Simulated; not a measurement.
# Rh5Pr, PBE: a self-consistent calculation at fixed positions

Program: an electronic-structure code (development build), plane waves with its own PAW datasets. The cell is a known structure type with other elements put in, then strained and with its atoms displaced. It was generated, and needn't be a real material.

## Input

Lengths are in Å, energies in eV and positions fractional. Keys for the starting density, mixing and convergence are left out.

```yaml
crystal:
  lattice:
    - [5.311512, 0.017202, 0.029786]
    - [-2.640859, 4.597825, -0.013524]
    - [0.024406, 0.001296, 4.322213]
  atoms:
    - { symbol: Rh, position: [0.3485, 0.662323, 0.018461] }
    - { symbol: Rh, position: [0.678855, 0.308633, 0.030406] }
    - { symbol: Pr, position: [0.015006, 0.013387, 0.008799] }
    - { symbol: Rh, position: [0.491338, 0.991201, 0.486891] }
    - { symbol: Rh, position: [0.50729, 0.499572, 0.505021] }
    - { symbol: Rh, position: [0.022507, 0.53835, 0.481718] }
kpoints:
  mp_grid: { grid: [4, 4, 4], shift: [0.0, 0.0, 0.0] }
magnetization:
  spin_polarized: false
scf:
  occupations: { method: fermi_dirac, width: 0.0232 }
  lower_state_search: "off"
hamiltonian:
  pseudopotentials: { kind: paw }
  xc: pbe
basis:
  ecutwfc: 420
```

## Result

- Free energy: -38949.8382 eV per cell, -6491.6397 eV per atom (its zero depends on the PAW datasets)
- Energy extrapolated to zero smearing: -38949.8234 eV per cell
- Valence electrons: 98
- k-points at the start of the run: 36
- Spin: not polarised

Electrons near each atom are the smooth valence density's integral over a sphere (radii in Å: Rh 1.40, Pr 1.40). The spheres may overlap, only waves up to 11 Å⁻¹ are summed, and the values aren't ionic charges.

| Atom | Electrons |
|---|---|
| Rh 1 | 16.39 |
| Rh 2 | 16.35 |
| Pr 3 | 10.37 |
| Rh 4 | 16.44 |
| Rh 5 | 16.33 |
| Rh 6 | 16.39 |

Long-wave Fourier components of the smooth valence density, as its integral over the cell times exp(-iG·r), in electrons:

| h k l | d, Å | Re | Im |
|---|---|---|---|
| 1 0 0 | 4.614 | -19.2 | -1.69 |
| 0 1 0 | 4.606 | -16.9 | 2.16 |
| 1 -1 0 | 4.588 | -19.8 | 0.55 |
| 0 0 1 | 4.322 | -5.25 | -6.81 |
| 1 0 1 | 3.170 | 6.62 | 2.59 |
| 1 -1 1 | 3.161 | 4.63 | 7.99 |
| 0 1 1 | 3.153 | 6.40 | -3.43 |
| 0 1 -1 | 3.151 | 7.51 | -5.60 |
| 1 0 -1 | 3.139 | 5.36 | 1.31 |
| 1 -1 -1 | 3.131 | 5.47 | -0.36 |
| 1 1 0 | 2.666 | 14.6 | 1.42 |
| 2 -1 0 | 2.656 | 13.2 | -3.59 |
| 1 -2 0 | 2.651 | 12.5 | -0.48 |
| 2 0 0 | 2.307 | 19.5 | -1.46 |

This state isn't known to be the ground state.
